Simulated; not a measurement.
# Si2Pt4H4, PBE: a self-consistent calculation at fixed positions

Program: an electronic-structure code (development build), plane waves with its own PAW datasets. The cell is a known structure type with other elements put in, at an estimated volume. It was generated, and needn't be a real material.

## Input

Lengths are in Å, energies in eV and positions fractional. Keys for the starting density, mixing and convergence are left out.

```yaml
crystal:
  lattice:
    - [4.0722, 2.456468, 0.0]
    - [4.0722, -2.456468, 0.0]
    - [1.091824, 0.0, -6.060821]
  atoms:
    - { symbol: Si, position: [0.5665, 0.4335, 0.75] }
    - { symbol: Si, position: [0.4335, 0.5665, 0.25] }
    - { symbol: Pt, position: [0.7246, 0.9826, 0.1404] }
    - { symbol: Pt, position: [0.0174, 0.2754, 0.3596] }
    - { symbol: Pt, position: [0.2754, 0.0174, 0.8596] }
    - { symbol: Pt, position: [0.9826, 0.7246, 0.6404] }
    - { symbol: H, position: [0.77281, 0.49057, 0.99005] }
    - { symbol: H, position: [0.50943, 0.22719, 0.50995] }
    - { symbol: H, position: [0.22719, 0.50943, 0.00995] }
    - { symbol: H, position: [0.49057, 0.77281, 0.49005] }
kpoints:
  mp_grid: { grid: [4, 4, 3], shift: [0.0, 0.0, 0.0] }
magnetization:
  spin_polarized: false
scf:
  occupations: { method: fermi_dirac }
  lower_state_search: "off"
hamiltonian:
  pseudopotentials: { kind: paw }
  xc: pbe
basis:
  ecutwfc: 420
```

## Result

- Free energy: -51421.7673 eV per cell, -5142.1767 eV per atom (its zero depends on the PAW datasets)
- Energy extrapolated to zero smearing: -51421.6970 eV per cell
- Valence electrons: 84
- k-points at the start of the run: 17
- Spin: not polarised

Electrons near each atom are the smooth valence density's integral over a sphere (radii in Å: Si 1.40, Pt 1.40, H 0.66). The spheres may overlap, only waves up to 11 Å⁻¹ are summed, and the values aren't ionic charges.

| Atom | Electrons |
|---|---|
| Si 1 | 3.20 |
| Si 2 | 3.20 |
| Pt 3 | 16.76 |
| Pt 4 | 16.76 |
| Pt 5 | 16.76 |
| Pt 6 | 16.76 |
| H 7 | 0.52 |
| H 8 | 0.52 |
| H 9 | 0.52 |
| H 10 | 0.52 |

Long-wave Fourier components of the smooth valence density, as its integral over the cell times exp(-iG·r), in electrons:

| h k l | d, Å | Re | Im |
|---|---|---|---|
| 0 1 0 | 4.189 | 18.0 | 0.00 |
| 1 0 0 | 4.189 | 18.0 | 0.00 |
| 1 1 0 | 4.008 | -10.7 | 0.00 |
| 0 1 1 | 3.606 | 1.11 | 0.00 |
| 1 0 1 | 3.606 | -1.11 | 0.00 |
| 0 1 -1 | 3.306 | 30.7 | 0.00 |
| 1 0 -1 | 3.306 | -30.7 | 0.00 |
| 0 0 2 | 3.030 | -7.97 | 0.00 |
| 1 1 2 | 2.654 | 37.0 | 0.00 |
| 0 1 2 | 2.571 | 16.8 | 0.00 |
| 1 0 2 | 2.571 | 16.8 | 0.00 |
| 1 -1 0 | 2.457 | -1.71 | 0.00 |
| 0 1 -2 | 2.354 | -20.3 | 0.00 |
| 1 0 -2 | 2.354 | -20.3 | 0.00 |

This state isn't known to be the ground state.
